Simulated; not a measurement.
# BInSc3NaPb3, r2SCAN: a self-consistent calculation at fixed positions

Program: an electronic-structure code (development build), plane waves with its own PAW datasets. The cell is a stack of two films. It was generated, and needn't be a real material.

## Input

Lengths are in Å, energies in eV and positions fractional. Keys for the starting density, mixing and convergence are left out.

```yaml
crystal:
  lattice:
    - [4.800041, 0.136454, -0.183947]
    - [-0.136454, -4.759239, 0.07918]
    - [-0.387408, -0.166761, 10.040709]
  atoms:
    - { symbol: B, position: [0.700856, 0.04934, 0.106397] }
    - { symbol: In, position: [0.205712, 0.548077, 0.324626] }
    - { symbol: Sc, position: [0.707381, 0.038252, 0.322973] }
    - { symbol: Sc, position: [0.706992, 0.548238, 0.109081] }
    - { symbol: Sc, position: [0.211961, 0.043112, 0.110163] }
    - { symbol: Na, position: [0.889174, 0.325159, 0.572316] }
    - { symbol: Pb, position: [0.893837, 0.819217, 0.839678] }
    - { symbol: Pb, position: [0.387724, 0.822117, 0.5782] }
    - { symbol: Pb, position: [0.390507, 0.325936, 0.838901] }
kpoints:
  mp_grid: { grid: [4, 4, 2], shift: [0.0, 0.0, 0.0] }
magnetization:
  spin_polarized: false
scf:
  occupations: { method: gaussian, width: 0.1209 }
  lower_state_search: "off"
hamiltonian:
  pseudopotentials: { kind: paw }
  xc: r2scan
basis:
  ecutwfc: 500
```

## Result

- Free energy: -49442.3012 eV per cell, -5493.5890 eV per atom (its zero depends on the PAW datasets)
- Energy extrapolated to zero smearing: -49442.2805 eV per cell
- Valence electrons: 100
- k-points at the start of the run: 20
- Spin: not polarised

Electrons near each atom are the smooth valence density's integral over a sphere (radii in Å: B 1.15, In 1.40, Sc 1.40, Na 1.40, Pb 1.40). The spheres may overlap, only waves up to 11 Å⁻¹ are summed, and the values aren't ionic charges.

| Atom | Electrons |
|---|---|
| B 1 | 2.80 |
| In 2 | 11.52 |
| Sc 3 | 9.53 |
| Sc 4 | 9.53 |
| Sc 5 | 9.51 |
| Na 6 | 8.28 |
| Pb 7 | 12.01 |
| Pb 8 | 12.02 |
| Pb 9 | 12.01 |

Long-wave Fourier components of the smooth valence density, as its integral over the cell times exp(-iG·r), in electrons:

| h k l | d, Å | Re | Im |
|---|---|---|---|
| 0 0 1 | 10.015 | 2.68 | -2.96 |
| 0 0 2 | 5.008 | -6.36 | 0.26 |
| 1 0 0 | 4.784 | -2.49 | -1.70 |
| 0 1 0 | 4.752 | 1.50 | 3.49 |
| 1 0 -1 | 4.449 | -0.28 | 4.96 |
| 0 1 1 | 4.344 | 0.58 | -2.49 |
| 0 1 -1 | 4.244 | 2.35 | -2.77 |
| 1 0 1 | 4.195 | 1.53 | 2.92 |
| 1 0 -2 | 3.597 | -2.82 | -1.76 |
| 0 1 2 | 3.500 | 1.50 | -4.09 |
| 1 -1 0 | 3.468 | -0.67 | 1.63 |
| 0 1 -2 | 3.396 | 0.92 | 3.74 |
| 1 -1 -1 | 3.358 | 20.5 | -32.5 |
| 0 0 3 | 3.338 | -11.2 | 6.11 |

This state isn't known to be the ground state.
